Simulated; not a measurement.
# K2RhSb4, a composed functional: a self-consistent calculation at fixed positions

Program: an electronic-structure code (development build), plane waves with its own PAW datasets. The cell is a known structure type with other elements put in, at an estimated volume. It was generated, and needn't be a real material.

## Input

Lengths are in Å, energies in eV and positions fractional. Keys for the starting density, mixing and convergence are left out.

```yaml
crystal:
  lattice:
    - [0.0, 4.62775287, 0.0]
    - [4.62775287, 0.0, 0.0]
    - [2.31387643, 2.31387643, -7.54647746]
  atoms:
    - { symbol: K, position: [0.35377, 0.35377, 0.29246] }
    - { symbol: K, position: [0.64623, 0.64623, 0.70754] }
    - { symbol: Rh, position: [0.0, 0.0, 0.0] }
    - { symbol: Sb, position: [0.5, 0.0, 0.0] }
    - { symbol: Sb, position: [0.0, 0.5, 0.0] }
    - { symbol: Sb, position: [0.15331, 0.15331, 0.69338] }
    - { symbol: Sb, position: [0.84669, 0.84669, 0.30662] }
kpoints:
  mp_grid: { grid: [2, 2, 1], shift: [0, 0, 0] }
magnetization:
  spin_polarized: false
scf:
  occupations: { method: fermi_dirac, width: 0.0266 }
hamiltonian:
  pseudopotentials: { kind: paw }
  xc: { preset: r2scan0, exx: 0.158 }
basis:
  ecutwfc: 500
```

## Result

The hybrid ran on the mesh above. Its free energy and density were then corrected to a 4×4×3 mesh, by adding the change that an r2SCAN run showed between the two meshes.

- Free energy: -35490.2054 eV per cell, -5070.0293 eV per atom (its zero depends on the PAW datasets)
- Valence electrons: 95
- k-points at the start of the run: 3
- Spin: not polarised

Electrons near each atom are the smooth valence density's integral over a sphere (radii in Å: K 1.40, Rh 1.40, Sb 1.40). The spheres may overlap, only waves up to 11 Å⁻¹ are summed, and the values aren't ionic charges.

| Atom | Electrons |
|---|---|
| K 1 | 8.02 |
| K 2 | 8.02 |
| Rh 3 | 17.76 |
| Sb 4 | 13.54 |
| Sb 5 | 13.54 |
| Sb 6 | 13.34 |
| Sb 7 | 13.34 |

Long-wave Fourier components of the smooth valence density, as its integral over the cell times exp(-iG·r), in electrons:

| h k l | d, Å | Re | Im |
|---|---|---|---|
| 0 0 1 | 7.546 | 29.0 | 0.00 |
| 0 1 0 | 4.424 | 18.7 | 0.00 |
| 0 1 1 | 4.424 | 18.7 | 0.00 |
| 1 0 0 | 4.424 | 18.7 | 0.00 |
| 1 0 1 | 4.424 | 18.7 | 0.00 |
| 0 0 2 | 3.773 | 7.22 | 0.00 |
| 0 1 2 | 3.406 | 3.18 | 0.00 |
| 0 1 -1 | 3.406 | 3.17 | 0.00 |
| 1 0 2 | 3.406 | 3.18 | 0.00 |
| 1 0 -1 | 3.406 | 3.17 | 0.00 |
| 1 1 1 | 3.272 | 22.3 | 0.00 |
| 1 -1 0 | 3.272 | 22.4 | 0.00 |
| 1 1 0 | 3.002 | -15.6 | 0.00 |
| 1 1 2 | 3.002 | -15.6 | 0.00 |

This state isn't known to be the ground state.
